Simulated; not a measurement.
# Ge3Mn3Tm3, PBE: a self-consistent calculation at fixed positions

Program: an electronic-structure code (development build), plane waves with its own PAW datasets. The cell is strained, with displaced atoms. It was generated, and needn't be a real material.

## Input

Lengths are in Å, energies in eV and positions fractional. Keys for the starting density, mixing and convergence are left out.

```yaml
crystal:
  lattice:
    - [3.584333, 6.191109, 0.025645]
    - [-3.587205, 6.192768, 0.007225]
    - [0.010992, 0.011324, 4.264875]
  atoms:
    - { symbol: Ge, position: [0.337311, 0.308134, 0.989946] }
    - { symbol: Ge, position: [0.644605, 0.685456, 0.979109] }
    - { symbol: Mn, position: [0.238163, 0.780296, 0.106959] }
    - { symbol: Mn, position: [0.757107, 0.026197, 0.99212] }
    - { symbol: Mn, position: [0.965711, 0.252501, 0.937382] }
    - { symbol: Ge, position: [0.976803, 0.01528, 0.525426] }
    - { symbol: Tm, position: [0.623039, 0.385972, 0.558502] }
    - { symbol: Tm, position: [0.375267, 0.014406, 0.530828] }
    - { symbol: Tm, position: [0.99404, 0.571373, 0.455541] }
kpoints:
  mp_grid: { grid: [3, 3, 4], shift: [0.0, 0.5, 0.5] }
magnetization:
  spin_polarized: false
scf:
  occupations: { method: fermi_dirac }
  lower_state_search: "off"
hamiltonian:
  pseudopotentials: { kind: paw }
  xc: pbe
basis:
  ecutwfc: 420
```

## Result

- Free energy: -63314.6726 eV per cell, -7034.9636 eV per atom (its zero depends on the PAW datasets)
- Energy extrapolated to zero smearing: -63313.9394 eV per cell
- Valence electrons: 156
- k-points at the start of the run: 18
- Spin: not polarised

Electrons near each atom are the smooth valence density's integral over a sphere (radii in Å: Ge 1.40, Mn 1.40, Tm 1.40). The spheres may overlap, only waves up to 11 Å⁻¹ are summed, and the values aren't ionic charges.

| Atom | Electrons |
|---|---|
| Ge 1 | 12.96 |
| Ge 2 | 12.97 |
| Mn 3 | 14.16 |
| Mn 4 | 14.27 |
| Mn 5 | 14.39 |
| Ge 6 | 13.21 |
| Tm 7 | 20.98 |
| Tm 8 | 20.90 |
| Tm 9 | 20.82 |

Long-wave Fourier components of the smooth valence density, as its integral over the cell times exp(-iG·r), in electrons:

| h k l | d, Å | Re | Im |
|---|---|---|---|
| 0 1 0 | 6.207 | 5.32 | -10.4 |
| 1 0 0 | 6.205 | 4.29 | 4.59 |
| 1 1 0 | 6.192 | 3.73 | -8.17 |
| 0 0 1 | 4.265 | -8.49 | 6.92 |
| 1 -1 0 | 3.586 | -9.02 | -15.7 |
| 1 2 0 | 3.578 | 11.2 | -12.5 |
| 2 1 0 | 3.577 | -1.56 | 22.1 |
| 1 0 1 | 3.526 | -15.1 | -4.65 |
| 1 1 1 | 3.521 | 11.3 | 6.03 |
| 0 1 -1 | 3.518 | -12.8 | -0.92 |
| 0 1 1 | 3.512 | 22.0 | 4.95 |
| 1 1 -1 | 3.504 | -4.44 | 1.03 |
| 1 0 -1 | 3.503 | 7.27 | 9.81 |
| 0 2 0 | 3.104 | 13.0 | -1.16 |

This state isn't known to be the ground state.
